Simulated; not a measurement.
# F8V2, r2SCAN: a self-consistent calculation at fixed positions

Program: an electronic-structure code (development build), plane waves with its own PAW datasets. The cell is a slab in vacuum. It was generated, and needn't be a real material.

## Input

Lengths are in Å, energies in eV and positions fractional. Keys for the starting density, mixing and convergence are left out.

```yaml
crystal:
  lattice:
    - [5.13101, 0.0, 0.0]
    - [-0.013347, 5.442012, 0.0]
    - [0.0, 0.0, 11.699726]
  atoms:
    - { symbol: F, position: [0.411567, 0.908007, 0.364273] }
    - { symbol: F, position: [0.917482, 0.617996, 0.036379] }
    - { symbol: F, position: [0.582304, 0.35902, 0.240054] }
    - { symbol: F, position: [0.097006, 0.152659, 0.161752] }
    - { symbol: V, position: [0.002866, 0.874754, 0.099746] }
    - { symbol: V, position: [0.509281, 0.627066, 0.301893] }
    - { symbol: F, position: [0.301012, 0.716279, 0.164247] }
    - { symbol: F, position: [0.798858, 0.791219, 0.232891] }
    - { symbol: F, position: [0.695719, 0.025369, 0.033865] }
    - { symbol: F, position: [0.202558, 0.472053, 0.373382] }
kpoints:
  mp_grid: { grid: [4, 4, 1], shift: [0.5, 0.0, 0.0] }
magnetization:
  spin_polarized: false
scf:
  occupations: { method: fermi_dirac }
  lower_state_search: "off"
hamiltonian:
  pseudopotentials: { kind: paw }
  xc: r2scan
basis:
  ecutwfc: 500
```

## Result

- Free energy: -12315.3262 eV per cell, -1231.5326 eV per atom (its zero depends on the PAW datasets)
- Energy extrapolated to zero smearing: -12315.2364 eV per cell
- Valence electrons: 82
- k-points at the start of the run: 8
- Spin: not polarised

Electrons near each atom are the smooth valence density's integral over a sphere (radii in Å: F 0.96, V 1.40). The spheres may overlap, only waves up to 11 Å⁻¹ are summed, and the values aren't ionic charges.

| Atom | Electrons |
|---|---|
| F 1 | 6.70 |
| F 2 | 6.78 |
| F 3 | 6.74 |
| F 4 | 6.71 |
| V 5 | 13.91 |
| V 6 | 13.55 |
| F 7 | 6.75 |
| F 8 | 6.76 |
| F 9 | 6.66 |
| F 10 | 6.64 |

Long-wave Fourier components of the smooth valence density, as its integral over the cell times exp(-iG·r), in electrons:

| h k l | d, Å | Re | Im |
|---|---|---|---|
| 0 0 1 | 11.700 | 18.5 | -57.7 |
| 0 0 2 | 5.850 | -13.5 | -10.2 |
| 0 1 0 | 5.442 | 0.74 | 23.1 |
| 1 0 0 | 5.131 | -0.55 | -0.43 |
| 0 1 1 | 4.934 | 27.8 | 9.18 |
| 0 1 -1 | 4.934 | -4.17 | 2.89 |
| 1 0 1 | 4.699 | 14.6 | 17.7 |
| 1 0 -1 | 4.699 | 22.1 | 4.92 |
| 0 1 2 | 3.985 | 12.5 | -16.4 |
| 0 1 -2 | 3.985 | 6.66 | 11.0 |
| 0 0 3 | 3.900 | 8.79 | -7.80 |
| 1 0 2 | 3.857 | 21.6 | -18.0 |
| 1 0 -2 | 3.857 | 10.1 | 25.5 |
| 1 -1 0 | 3.738 | 8.96 | 4.50 |

This state isn't known to be the ground state.
